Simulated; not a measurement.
# Ag6Ca6As6, r2SCAN: a self-consistent calculation at fixed positions

Program: an electronic-structure code (development build), plane waves with its own PAW datasets. The cell is a slab in vacuum. It was generated, and needn't be a real material.

## Input

Lengths are in Å, energies in eV and positions fractional. Keys for the starting density, mixing and convergence are left out.

```yaml
crystal:
  lattice:
    - [7.255086, 0.0, 0.0]
    - [0.068565, -4.288726, 0.0]
    - [0.0, 0.0, 27.93156017]
  atoms:
    - { symbol: Ag, position: [0.850936, 0.01634, 0.48118478] }
    - { symbol: Ag, position: [0.369763, 0.078737, 0.69568474] }
    - { symbol: Ag, position: [0.439469, 0.977029, 0.42297056] }
    - { symbol: Ag, position: [0.014285, 0.117336, 0.63345794] }
    - { symbol: Ag, position: [0.972096, 0.023088, 0.30431526] }
    - { symbol: Ag, position: [0.506681, 0.039638, 0.53409806] }
    - { symbol: Ca, position: [0.182116, 0.531554, 0.48836746] }
    - { symbol: Ca, position: [0.718285, 0.636567, 0.69169557] }
    - { symbol: Ca, position: [0.292674, 0.507204, 0.34805166] }
    - { symbol: Ca, position: [0.838505, 0.549528, 0.56386885] }
    - { symbol: Ca, position: [0.786255, 0.481504, 0.38824473] }
    - { symbol: Ca, position: [0.304207, 0.546282, 0.60114638] }
    - { symbol: As, position: [0.047086, 0.031721, 0.40189723] }
    - { symbol: As, position: [0.637507, 0.078959, 0.62543587] }
    - { symbol: As, position: [0.58168, 0.011057, 0.31691835] }
    - { symbol: As, position: [0.129821, 0.09397, 0.54426111] }
    - { symbol: As, position: [0.603252, 0.519128, 0.471979] }
    - { symbol: As, position: [0.122593, 0.572779, 0.69084293] }
kpoints:
  mp_grid: { grid: [3, 4, 1], shift: [0.0, 0.5, 0.0] }
magnetization:
  spin_polarized: false
scf:
  occupations: { method: fermi_dirac }
  lower_state_search: "off"
hamiltonian:
  pseudopotentials: { kind: paw }
  xc: r2scan
efield:
  axis: 3
  dipole_correction: true
  amplitude: 0.201
basis:
  ecutwfc: 500
```

## Result

- Free energy: -85750.5014 eV per cell, -4763.9167 eV per atom (its zero depends on the PAW datasets)
- Energy extrapolated to zero smearing: -85750.4599 eV per cell
- Valence electrons: 264
- k-points at the start of the run: 6
- Spin: not polarised

Electrons near each atom are the smooth valence density's integral over a sphere (radii in Å: Ag 1.40, Ca 1.40, As 1.40). The spheres may overlap, only waves up to 11 Å⁻¹ are summed, and the values aren't ionic charges.

| Atom | Electrons |
|---|---|
| Ag 1 | 18.15 |
| Ag 2 | 17.98 |
| Ag 3 | 18.03 |
| Ag 4 | 18.17 |
| Ag 5 | 17.90 |
| Ag 6 | 18.09 |
| Ca 7 | 8.60 |
| Ca 8 | 8.43 |
| Ca 9 | 8.35 |
| Ca 10 | 8.48 |
| Ca 11 | 8.52 |
| Ca 12 | 8.52 |
| As 13 | 14.14 |
| As 14 | 14.18 |
| As 15 | 13.85 |
| As 16 | 14.41 |
| As 17 | 14.15 |
| As 18 | 14.04 |

Long-wave Fourier components of the smooth valence density, as its integral over the cell times exp(-iG·r), in electrons:

| h k l | d, Å | Re | Im |
|---|---|---|---|
| 0 0 1 | 27.932 | -186 | 14.5 |
| 0 0 2 | 13.966 | 35.4 | -11.7 |
| 0 0 3 | 9.310 | 43.2 | -4.34 |
| 1 0 0 | 7.254 | 3.15 | -1.28 |
| 1 0 1 | 7.021 | 18.0 | -5.57 |
| 1 0 -1 | 7.021 | -15.3 | -1.66 |
| 0 0 4 | 6.983 | -10.9 | 15.2 |
| 1 0 2 | 6.438 | -20.5 | 6.86 |
| 1 0 -2 | 6.438 | 0.99 | 16.4 |
| 1 0 3 | 5.722 | 5.91 | 0.40 |
| 1 0 -3 | 5.722 | 20.8 | -24.7 |
| 0 0 5 | 5.586 | -43.3 | -11.9 |
| 1 0 4 | 5.031 | -0.93 | -2.78 |
| 1 0 -4 | 5.031 | -18.6 | 14.0 |

This state isn't known to be the ground state.
